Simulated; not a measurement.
# Lu8N8, PBE: a self-consistent calculation at fixed positions

Program: an electronic-structure code (development build), plane waves with its own PAW datasets. The cell is strained, with displaced atoms. It was generated, and needn't be a real material.

## Input

Lengths are in Å, energies in eV and positions fractional. Keys for the starting density, mixing and convergence are left out.

```yaml
crystal:
  lattice:
    - [-4.5695, -0.080374, 0.041804]
    - [-2.386026, -4.735276, 2.353488]
    - [-2.267082, 4.593133, 6.895122]
  atoms:
    - { symbol: Lu, position: [0.002937, 0.00499, 0.005329] }
    - { symbol: Lu, position: [0.486841, 0.512419, 0.499605] }
    - { symbol: Lu, position: [0.732826, 0.762847, 0.752747] }
    - { symbol: Lu, position: [0.627052, 0.622545, 0.126523] }
    - { symbol: Lu, position: [0.247337, 0.246203, 0.252239] }
    - { symbol: Lu, position: [0.882966, 0.871624, 0.373983] }
    - { symbol: Lu, position: [0.093017, 0.132113, 0.629844] }
    - { symbol: Lu, position: [0.36065, 0.39049, 0.880114] }
    - { symbol: "N", position: [0.385128, 0.870201, 0.36922] }
    - { symbol: "N", position: [0.255398, 0.74819, 0.738178] }
    - { symbol: "N", position: [0.881708, 0.362892, 0.884573] }
    - { symbol: "N", position: [0.492794, 0.007556, 0.00716] }
    - { symbol: "N", position: [0.119458, 0.625061, 0.135383] }
    - { symbol: "N", position: [0.753247, 0.256123, 0.248802] }
    - { symbol: "N", position: [0.986987, 0.503245, 0.507317] }
    - { symbol: "N", position: [0.609312, 0.126392, 0.627375] }
kpoints:
  mp_grid: { grid: [5, 4, 3], shift: [0.0, 0.5, 0.0] }
magnetization:
  spin_polarized: false
scf:
  occupations: { method: fermi_dirac }
  lower_state_search: "off"
hamiltonian:
  pseudopotentials: { kind: paw }
  xc: pbe
basis:
  ecutwfc: 420
```

## Result

- Free energy: -120957.8446 eV per cell, -7559.8653 eV per atom (its zero depends on the PAW datasets)
- Energy extrapolated to zero smearing: -120957.8271 eV per cell
- Valence electrons: 240
- k-points at the start of the run: 30
- Spin: not polarised

Electrons near each atom are the smooth valence density's integral over a sphere (radii in Å: Lu 1.40, N 1.02). The spheres may overlap, only waves up to 11 Å⁻¹ are summed, and the values aren't ionic charges.

| Atom | Electrons |
|---|---|
| Lu 1 | 23.36 |
| Lu 2 | 23.38 |
| Lu 3 | 23.32 |
| Lu 4 | 23.40 |
| Lu 5 | 23.37 |
| Lu 6 | 23.35 |
| Lu 7 | 23.32 |
| Lu 8 | 23.30 |
| N 9 | 5.00 |
| N 10 | 4.99 |
| N 11 | 4.99 |
| N 12 | 4.98 |
| N 13 | 5.00 |
| N 14 | 5.00 |
| N 15 | 4.98 |
| N 16 | 4.96 |

Long-wave Fourier components of the smooth valence density, as its integral over the cell times exp(-iG·r), in electrons:

| h k l | d, Å | Re | Im |
|---|---|---|---|
| 0 0 1 | 8.218 | 0.86 | -1.68 |
| 0 1 0 | 5.194 | -0.46 | 1.62 |
| 0 1 -1 | 4.677 | -0.03 | -2.63 |
| 1 1 0 | 4.161 | 3.38 | -2.67 |
| 0 1 1 | 4.151 | 0.09 | -1.84 |
| 0 0 2 | 4.109 | -1.06 | -1.50 |
| 1 1 1 | 4.056 | -2.35 | 0.04 |
| 1 0 1 | 4.049 | -1.89 | -1.48 |
| 1 0 0 | 3.949 | 2.64 | -0.75 |
| 0 1 -2 | 3.451 | -1.60 | 1.42 |
| 1 1 -1 | 3.443 | -2.31 | -2.23 |
| 1 0 2 | 3.381 | 4.35 | -3.42 |
| 1 1 2 | 3.271 | 0.02 | -1.85 |
| 1 0 -1 | 3.213 | 0.45 | -0.54 |

This state isn't known to be the ground state.
